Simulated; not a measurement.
# Ba4Ge2Se8, a composed functional: a self-consistent calculation at fixed positions

Program: an electronic-structure code (development build), plane waves with its own PAW datasets. The cell is a slab in vacuum. It was generated, and needn't be a real material.

## Input

Lengths are in Å, energies in eV and positions fractional. Keys for the starting density, mixing and convergence are left out.

```yaml
crystal:
  lattice:
    - [9.704029, 0.0, 0.0]
    - [-0.025125, -7.090221, 0.0]
    - [0.0, 0.0, 22.25971039]
  atoms:
    - { symbol: Ba, position: [0.137998, 0.255563, 0.41446337] }
    - { symbol: Ba, position: [0.163448, 0.764997, 0.58401717] }
    - { symbol: Ba, position: [0.75459, 0.261314, 0.54766912] }
    - { symbol: Ba, position: [0.552527, 0.758106, 0.45442631] }
    - { symbol: Ge, position: [0.740402, 0.256841, 0.38185582] }
    - { symbol: Ge, position: [0.570344, 0.760879, 0.61814418] }
    - { symbol: Se, position: [0.498025, 0.244568, 0.40886153] }
    - { symbol: Se, position: [0.808936, 0.770326, 0.58982812] }
    - { symbol: Se, position: [0.454591, 0.501688, 0.57739331] }
    - { symbol: Se, position: [0.840624, 0.993597, 0.42399555] }
    - { symbol: Se, position: [0.845279, 0.510215, 0.42808362] }
    - { symbol: Se, position: [0.460892, 0.026063, 0.57107064] }
    - { symbol: Se, position: [0.090907, 0.252156, 0.56427836] }
    - { symbol: Se, position: [0.226185, 0.748189, 0.43889547] }
kpoints:
  mp_grid: { grid: [2, 3, 1], shift: [0.5, 0.5, 0.0] }
magnetization:
  spin_polarized: false
scf:
  occupations: { method: fermi_dirac }
  lower_state_search: "off"
hamiltonian:
  pseudopotentials: { kind: paw }
  xc: { exchange: { rpbe: 0.44, b88: 0.56 }, correlation: pbe }
efield:
  axis: 3
  dipole_correction: true
basis:
  ecutwfc: 420
```

## Result

- Free energy: -76313.3494 eV per cell, -5450.9535 eV per atom (its zero depends on the PAW datasets)
- Energy extrapolated to zero smearing: -76313.2076 eV per cell
- Valence electrons: 196
- k-points at the start of the run: 3
- Spin: not polarised

Electrons near each atom are the smooth valence density's integral over a sphere (radii in Å: Ba 1.40, Ge 1.40, Se 1.40). The spheres may overlap, only waves up to 11 Å⁻¹ are summed, and the values aren't ionic charges.

| Atom | Electrons |
|---|---|
| Ba 1 | 7.29 |
| Ba 2 | 7.29 |
| Ba 3 | 7.34 |
| Ba 4 | 7.35 |
| Ge 5 | 13.03 |
| Ge 6 | 12.95 |
| Se 7 | 14.93 |
| Se 8 | 14.94 |
| Se 9 | 14.98 |
| Se 10 | 15.02 |
| Se 11 | 15.03 |
| Se 12 | 14.97 |
| Se 13 | 14.87 |
| Se 14 | 14.89 |

Long-wave Fourier components of the smooth valence density, as its integral over the cell times exp(-iG·r), in electrons:

| h k l | d, Å | Re | Im |
|---|---|---|---|
| 0 0 1 | 22.260 | -169 | 0.28 |
| 0 0 2 | 11.130 | 98.4 | -0.49 |
| 1 0 0 | 9.704 | -18.0 | 24.6 |
| 1 0 1 | 8.895 | 22.4 | -29.7 |
| 1 0 -1 | 8.895 | 5.19 | -7.48 |
| 0 0 3 | 7.420 | -12.0 | 0.57 |
| 1 0 2 | 7.314 | -17.3 | 21.6 |
| 1 0 -2 | 7.314 | 10.5 | -14.0 |
| 0 1 0 | 7.090 | 2.51 | -0.84 |
| 0 1 1 | 6.756 | -25.1 | 1.44 |
| 0 1 -1 | 6.756 | 20.9 | -0.42 |
| 0 1 2 | 5.980 | 32.7 | -1.26 |
| 0 1 -2 | 5.980 | -30.5 | 1.92 |
| 1 0 3 | 5.894 | 6.72 | -6.17 |

This state isn't known to be the ground state.
